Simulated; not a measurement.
# I4Pd6, PBE: a self-consistent calculation at fixed positions

Program: an electronic-structure code (development build), plane waves with its own PAW datasets. The cell is a known structure type with other elements put in, at an estimated volume. It was generated, and needn't be a real material.

## Input

Lengths are in Å, energies in eV and positions fractional. Keys for the starting density, mixing and convergence are left out.

```yaml
crystal:
  lattice:
    - [0.0, 5.58065, 0.0]
    - [8.617534, -2.790325, 0.0]
    - [0.0, 0.0, -5.544568]
  atoms:
    - { symbol: I, position: [0.3, 0.2, 0.75] }
    - { symbol: I, position: [0.7, 0.8, 0.25] }
    - { symbol: I, position: [0.9, 0.2, 0.25] }
    - { symbol: I, position: [0.1, 0.8, 0.75] }
    - { symbol: Pd, position: [0.72, 0.0, 0.75] }
    - { symbol: Pd, position: [0.28, 0.0, 0.25] }
    - { symbol: Pd, position: [0.92, 0.4, 0.75] }
    - { symbol: Pd, position: [0.08, 0.6, 0.25] }
    - { symbol: Pd, position: [0.48, 0.4, 0.25] }
    - { symbol: Pd, position: [0.52, 0.6, 0.75] }
kpoints:
  mp_grid: { grid: [4, 2, 3], shift: [0.0, 0.5, 0.5] }
magnetization:
  spin_polarized: false
scf:
  occupations: { method: fermi_dirac }
  lower_state_search: "off"
hamiltonian:
  pseudopotentials: { kind: paw }
  xc: pbe
basis:
  ecutwfc: 420
```

## Result

- Free energy: -71882.9855 eV per cell, -7188.2985 eV per atom (its zero depends on the PAW datasets)
- Energy extrapolated to zero smearing: -71882.7648 eV per cell
- Valence electrons: 176
- k-points at the start of the run: 8
- Spin: not polarised

Electrons near each atom are the smooth valence density's integral over a sphere (radii in Å: I 1.40, Pd 1.40). The spheres may overlap, only waves up to 11 Å⁻¹ are summed, and the values aren't ionic charges.

| Atom | Electrons |
|---|---|
| I 1 | 14.91 |
| I 2 | 14.91 |
| I 3 | 14.91 |
| I 4 | 14.91 |
| Pd 5 | 16.89 |
| Pd 6 | 16.89 |
| Pd 7 | 16.85 |
| Pd 8 | 16.85 |
| Pd 9 | 16.85 |
| Pd 10 | 16.85 |

Long-wave Fourier components of the smooth valence density, as its integral over the cell times exp(-iG·r), in electrons:

| h k l | d, Å | Re | Im |
|---|---|---|---|
| 0 1 0 | 8.617 | -1.58 | 0.00 |
| 1 0 0 | 5.309 | 4.60 | 0.00 |
| 1 -1 0 | 5.309 | 4.60 | 0.00 |
| 0 2 0 | 4.309 | 5.15 | 0.00 |
| 1 1 0 | 4.003 | -1.46 | 0.00 |
| 1 -2 0 | 4.003 | -1.46 | 0.00 |
| 1 0 1 | 3.835 | -6.40 | 0.00 |
| 1 0 -1 | 3.835 | 6.40 | 0.00 |
| 1 -1 1 | 3.835 | -6.40 | 0.00 |
| 1 -1 -1 | 3.835 | 6.40 | 0.00 |
| 1 1 1 | 3.245 | 2.38 | 0.00 |
| 1 1 -1 | 3.245 | -2.38 | 0.00 |
| 1 -2 1 | 3.245 | 2.38 | 0.00 |
| 1 -2 -1 | 3.245 | -2.38 | 0.00 |

This state isn't known to be the ground state.
